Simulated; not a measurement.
# Si2Cl, PBE: a self-consistent calculation at fixed positions

Program: an electronic-structure code (development build), plane waves with its own PAW datasets. The cell is a known structure type with other elements put in, then strained and with its atoms displaced. It was generated, and needn't be a real material.

## Input

Lengths are in Å, energies in eV and positions fractional. Keys for the starting density, mixing and convergence are left out.

```yaml
crystal:
  lattice:
    - [-0.001832, 3.370731, 0.002486]
    - [3.35498, -0.001823, 0.000654]
    - [1.675772, 1.681419, -4.111071]
  atoms:
    - { symbol: Si, position: [0.329372, 0.410941, 0.295578] }
    - { symbol: Si, position: [0.678966, 0.722379, 0.638819] }
    - { symbol: Cl, position: [0.951162, 0.027567, 0.016147] }
kpoints:
  mp_grid: { grid: [6, 6, 5], shift: [0.5, 0.0, 0.5] }
magnetization:
  spin_polarized: false
scf:
  occupations: { method: fermi_dirac }
  lower_state_search: "off"
hamiltonian:
  pseudopotentials: { kind: paw }
  xc: pbe
basis:
  ecutwfc: 420
```

## Result

- Free energy: -2349.0632 eV per cell, -783.0211 eV per atom (its zero depends on the PAW datasets)
- Energy extrapolated to zero smearing: -2349.0483 eV per cell
- Valence electrons: 15
- k-points at the start of the run: 90
- Spin: not polarised

Electrons near each atom are the smooth valence density's integral over a sphere (radii in Å: Si 1.40, Cl 1.28). The spheres may overlap, only waves up to 11 Å⁻¹ are summed, and the values aren't ionic charges.

| Atom | Electrons |
|---|---|
| Si 1 | 3.16 |
| Si 2 | 3.11 |
| Cl 3 | 6.35 |

Long-wave Fourier components of the smooth valence density, as its integral over the cell times exp(-iG·r), in electrons:

| h k l | d, Å | Re | Im |
|---|---|---|---|
| 0 0 1 | 4.113 | 2.87 | -0.84 |
| 1 0 0 | 3.121 | 2.43 | 1.10 |
| 1 0 1 | 3.117 | 2.27 | 0.50 |
| 0 1 0 | 3.107 | 2.39 | -0.12 |
| 0 1 1 | 3.106 | 2.45 | -0.75 |
| 1 -1 0 | 2.379 | 2.73 | 1.35 |
| 1 1 1 | 2.377 | 3.02 | -0.09 |
| 1 0 -1 | 2.128 | 1.76 | 0.66 |
| 1 0 2 | 2.125 | 1.93 | 0.26 |
| 0 1 -1 | 2.123 | 1.90 | -0.24 |
| 0 1 2 | 2.123 | 1.77 | -0.63 |
| 1 -1 -1 | 2.060 | 1.32 | 0.90 |
| 1 1 0 | 2.059 | 1.58 | 0.25 |
| 1 -1 1 | 2.059 | 1.49 | 0.58 |

This state isn't known to be the ground state.
